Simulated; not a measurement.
# Mn2, PBE: a self-consistent calculation at fixed positions

Program: an electronic-structure code (development build), plane waves with its own PAW datasets. The cell is a known structure type with other elements put in, at an estimated volume. It was generated, and needn't be a real material.

## Input

Lengths are in Å, energies in eV and positions fractional. Keys for the starting density, mixing and convergence are left out.

```yaml
crystal:
  lattice:
    - [2.76017207, -0.0420176, -0.01708471]
    - [-0.08449002, 2.66001602, -0.02678523]
    - [-0.04541562, -0.15429516, 3.65289675]
  atoms:
    - { symbol: Mn, position: [0.016779807, 0.014773845, 0.988483288], spin: 3.2, spin_axis: [0.0, 0.0, 1.0] }
    - { symbol: Mn, position: [0.502036427, 0.500061296, 0.501722854], spin: 3.2, spin_axis: [0.86603, 0.0, -0.5] }
kpoints:
  mp_grid: { grid: [6, 7, 5], shift: [0.5, 0.5, 0.5] }
magnetization:
  noncollinear: true
  spin_orbit: false
scf:
  occupations: { method: gaussian, width: 0.0405 }
hamiltonian:
  pseudopotentials: { kind: paw }
  xc: pbe
basis:
  ecutwfc: 420
```

## Result

The moments were held by a constraint that the input above leaves out: spin_locking {"lock_directions": true}.

- Free energy: -7797.2054 eV per cell, -3898.6027 eV per atom (its zero depends on the PAW datasets)
- Energy extrapolated to zero smearing: -7797.2044 eV per cell
- Valence electrons: 30
- k-points at the start of the run: 105
- Spin: spinor wavefunctions
- Total spin moment of the cell: about (2.2, 0.0, 1.3) μB

Electrons near each atom are the smooth valence density's integral over a sphere (radii in Å: Mn 1.40). The spheres may overlap, only waves up to 11 Å⁻¹ are summed, and the values aren't ionic charges. The spin moments are the program's own, under a smooth weight round each atom that overlaps its neighbours', so an atom can show some of a neighbour's spin and they needn't add up to the total.

| Atom | Electrons | Spin moment (x, y, z), μB |
|---|---|---|
| Mn 1 | 14.57 | 0.03, 0.00, 2.36 |
| Mn 2 | 14.57 | 2.06, 0.00, -1.15 |

Long-wave Fourier components of the smooth valence density, as its integral over the cell times exp(-iG·r), in electrons:

| h k l | d, Å | Re | Im |
|---|---|---|---|
| 0 0 1 | 3.651 | -0.03 | 0.97 |
| 1 0 0 | 2.757 | -0.05 | -0.91 |
| 0 1 0 | 2.655 | -0.04 | -0.89 |
| 1 0 -1 | 2.222 | 16.3 | -1.47 |
| 0 1 -1 | 2.203 | 16.2 | -1.26 |
| 1 0 1 | 2.179 | 16.2 | -0.46 |
| 0 1 1 | 2.095 | 15.6 | -0.25 |
| 1 -1 0 | 1.960 | 14.6 | -0.18 |
| 1 1 0 | 1.868 | 13.7 | -1.45 |
| 0 0 2 | 1.825 | 13.4 | 0.83 |
| 1 -1 1 | 1.745 | -0.01 | 0.53 |
| 1 -1 -1 | 1.709 | -0.02 | -0.51 |
| 1 1 -1 | 1.698 | -0.22 | -1.63 |
| 1 1 1 | 1.630 | -0.04 | -0.60 |
